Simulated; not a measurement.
# Pt2Mo2, PBEsol with spin-orbit coupling: a self-consistent calculation at fixed positions

Program: an electronic-structure code (development build), plane waves with its own PAW datasets. The cell is a known structure type with other elements put in, at an estimated volume. It was generated, and needn't be a real material.

## Input

Lengths are in Å, energies in eV and positions fractional. Keys for the starting density, mixing and convergence are left out.

```yaml
crystal:
  lattice:
    - [0.0, 2.60060087, 2.77559421]
    - [-4.89010181, 2.60060087, -2.77559421]
    - [2.4450509, 2.60060087, 0.0]
  atoms:
    - { symbol: Pt, position: [0.0, 0.0, 0.0] }
    - { symbol: Pt, position: [0.5, 0.5, 0.0] }
    - { symbol: Mo, position: [0.25, 0.25, 0.5], spin: 2, spin_axis: [0.68498, 0.72856, 0.0] }
    - { symbol: Mo, position: [0.75, 0.75, 0.5], spin: 2, spin_axis: [0.68498, 0.72856, 0.0] }
kpoints:
  mp_grid: { grid: [6, 3, 6], shift: [0.0, 0.0, 0.5] }
magnetization:
  noncollinear: true
  spin_orbit: true
scf:
  occupations: { method: gaussian, width: 0.0718 }
hamiltonian:
  pseudopotentials: { kind: paw_fr }
  xc: pbesol
basis:
  ecutwfc: 420
```

## Result

- Free energy: -34629.4464 eV per cell, -8657.3616 eV per atom (its zero depends on the PAW datasets)
- Energy extrapolated to zero smearing: -34629.4388 eV per cell
- Valence electrons: 64
- k-points at the start of the run: 54
- Spin: spinor wavefunctions, with every site's spin moment under 0.01 μB

Electrons near each atom are the smooth valence density's integral over a sphere (radii in Å: Pt 1.40, Mo 1.40). The spheres may overlap, only waves up to 11 Å⁻¹ are summed, and the values aren't ionic charges.

| Atom | Electrons |
|---|---|
| Pt 1 | 17.31 |
| Pt 2 | 17.31 |
| Mo 3 | 12.72 |
| Mo 4 | 12.72 |

Long-wave Fourier components of the smooth valence density, as its integral over the cell times exp(-iG·r), in electrons:

| h k l | d, Å | Re | Im |
|---|---|---|---|
| 0 2 0 | 2.998 | 6.33 | 0.00 |
| 1 1 0 | 2.998 | 6.33 | 0.00 |
| 1 -1 1 | 2.998 | 6.33 | 0.00 |
| 0 0 1 | 2.998 | 6.33 | 0.00 |
| 1 -1 0 | 2.776 | 34.0 | 0.00 |
| 1 1 1 | 2.601 | 31.4 | 0.00 |
| 0 2 -1 | 2.445 | 28.9 | 0.00 |
| 0 2 1 | 1.898 | 19.4 | 0.00 |
| 2 0 1 | 1.898 | 19.4 | 0.00 |
| 1 -3 1 | 1.835 | 18.1 | 0.00 |
| 1 1 -1 | 1.835 | 18.1 | 0.00 |
| 1 3 0 | 1.781 | 16.9 | 0.00 |
| 1 -1 2 | 1.781 | 16.9 | 0.00 |
| 1 -3 0 | 1.642 | 2.58 | 0.00 |

This state isn't known to be the ground state.
